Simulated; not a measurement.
# C4B4Ce2, PBEsol: a self-consistent calculation at fixed positions

Program: an electronic-structure code (development build), plane waves with its own PAW datasets. The cell is a known structure type with other elements put in, at an estimated volume. It was generated, and needn't be a real material.

## Input

Lengths are in Å, energies in eV and positions fractional. Keys for the starting density, mixing and convergence are left out.

```yaml
crystal:
  lattice:
    - [5.43497171, 0.0, 0.0]
    - [0.0, 5.43497171, 0.0]
    - [0.0, 0.0, 3.80318732]
  atoms:
    - { symbol: C, position: [0.161, 0.661, 0.5] }
    - { symbol: C, position: [0.339, 0.161, 0.5] }
    - { symbol: C, position: [0.839, 0.339, 0.5] }
    - { symbol: C, position: [0.661, 0.839, 0.5] }
    - { symbol: B, position: [0.361, 0.861, 0.5] }
    - { symbol: B, position: [0.139, 0.361, 0.5] }
    - { symbol: B, position: [0.639, 0.139, 0.5] }
    - { symbol: B, position: [0.861, 0.639, 0.5] }
    - { symbol: Ce, position: [0.0, 0.0, 0.0] }
    - { symbol: Ce, position: [0.5, 0.5, 0.0] }
kpoints:
  mp_grid: { grid: [4, 4, 5], shift: [0.0, 0.0, 0.5] }
magnetization:
  spin_polarized: false
scf:
  occupations: { method: cold, width: 0.049 }
  lower_state_search: "off"
hamiltonian:
  pseudopotentials: { kind: paw }
  xc: pbesol
basis:
  ecutwfc: 420
```

## Result

- Free energy: -14571.2656 eV per cell, -1457.1266 eV per atom (its zero depends on the PAW datasets)
- Energy extrapolated to zero smearing: -14571.2637 eV per cell
- Valence electrons: 52
- k-points at the start of the run: 18
- Spin: not polarised

Electrons near each atom are the smooth valence density's integral over a sphere (radii in Å: C 1.06, B 1.15, Ce 1.40). The spheres may overlap, only waves up to 11 Å⁻¹ are summed, and the values aren't ionic charges.

| Atom | Electrons |
|---|---|
| C 1 | 4.20 |
| C 2 | 4.20 |
| C 3 | 4.20 |
| C 4 | 4.20 |
| B 5 | 3.67 |
| B 6 | 3.67 |
| B 7 | 3.67 |
| B 8 | 3.67 |
| Ce 9 | 9.39 |
| Ce 10 | 9.39 |

Long-wave Fourier components of the smooth valence density, as its integral over the cell times exp(-iG·r), in electrons:

| h k l | d, Å | Re | Im |
|---|---|---|---|
| 1 1 0 | 3.843 | 6.60 | 0.00 |
| 1 -1 0 | 3.843 | 6.60 | 0.00 |
| 0 0 1 | 3.803 | -6.16 | 0.00 |
| 0 2 0 | 2.717 | 2.81 | 0.00 |
| 2 0 0 | 2.717 | 2.81 | 0.00 |
| 1 1 1 | 2.703 | 11.7 | 0.00 |
| 1 1 -1 | 2.703 | 11.7 | 0.00 |
| 1 -1 1 | 2.703 | 11.7 | 0.00 |
| 1 -1 -1 | 2.703 | 11.7 | 0.00 |
| 1 2 0 | 2.431 | -2.81 | 0.00 |
| 1 -2 0 | 2.431 | 2.81 | 0.00 |
| 2 1 0 | 2.431 | 2.81 | 0.00 |
| 2 -1 0 | 2.431 | -2.81 | 0.00 |
| 0 2 1 | 2.211 | 7.74 | 0.00 |

This state isn't known to be the ground state.
